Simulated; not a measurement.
# BYbRh3, PBE: a self-consistent calculation at fixed positions

Program: an electronic-structure code (development build), plane waves with its own PAW datasets. The cell matches entry 1511320 of the Crystallography Open Database, at 1.009 times its volume per atom.

## Input

Lengths are in Å, energies in eV and positions fractional. Keys for the starting density, mixing and convergence are left out.

```yaml
crystal:
  lattice:
    - [4.152348, 0.0, 0.0]
    - [0.0, 4.152348, 0.0]
    - [0.0, 0.0, 4.152348]
  atoms:
    - { symbol: B, position: [0.5, 0.5, 0.5] }
    - { symbol: Yb, position: [0.0, 0.0, 0.0] }
    - { symbol: Rh, position: [0.0, 0.5, 0.5] }
    - { symbol: Rh, position: [0.5, 0.0, 0.5] }
    - { symbol: Rh, position: [0.5, 0.5, 0.0] }
kpoints:
  mp_grid: { grid: [4, 4, 4], shift: [0.5, 0.5, 0.5] }
magnetization:
  spin_polarized: false
scf:
  occupations: { method: fermi_dirac }
  lower_state_search: "off"
hamiltonian:
  pseudopotentials: { kind: paw }
  xc: pbe
basis:
  ecutwfc: 420
```

## Result

- Free energy: -33162.5884 eV per cell, -6632.5177 eV per atom (its zero depends on the PAW datasets)
- Energy extrapolated to zero smearing: -33162.4328 eV per cell
- Valence electrons: 78
- k-points at the start of the run: 4
- Spin: not polarised

Electrons near each atom are the smooth valence density's integral over a sphere (radii in Å: B 1.15, Yb 1.40, Rh 1.40). The spheres may overlap, only waves up to 11 Å⁻¹ are summed, and the values aren't ionic charges.

| Atom | Electrons |
|---|---|
| B 1 | 3.51 |
| Yb 2 | 22.18 |
| Rh 3 | 16.50 |
| Rh 4 | 16.50 |
| Rh 5 | 16.50 |

Long-wave Fourier components of the smooth valence density, as its integral over the cell times exp(-iG·r), in electrons:

| h k l | d, Å | Re | Im |
|---|---|---|---|
| 0 0 1 | 4.152 | 4.05 | 0.00 |
| 0 1 0 | 4.152 | 4.05 | 0.00 |
| 1 0 0 | 4.152 | 4.05 | 0.00 |
| 0 1 1 | 2.936 | 6.96 | 0.00 |
| 0 1 -1 | 2.936 | 6.96 | 0.00 |
| 1 0 1 | 2.936 | 6.96 | 0.00 |
| 1 0 -1 | 2.936 | 6.96 | 0.00 |
| 1 1 0 | 2.936 | 6.96 | 0.00 |
| 1 -1 0 | 2.936 | 6.96 | 0.00 |
| 1 1 1 | 2.397 | 38.7 | 0.00 |
| 1 1 -1 | 2.397 | 38.7 | 0.00 |
| 1 -1 1 | 2.397 | 38.7 | 0.00 |
| 1 -1 -1 | 2.397 | 38.7 | 0.00 |
| 0 0 2 | 2.076 | 34.0 | 0.00 |

This state isn't known to be the ground state.
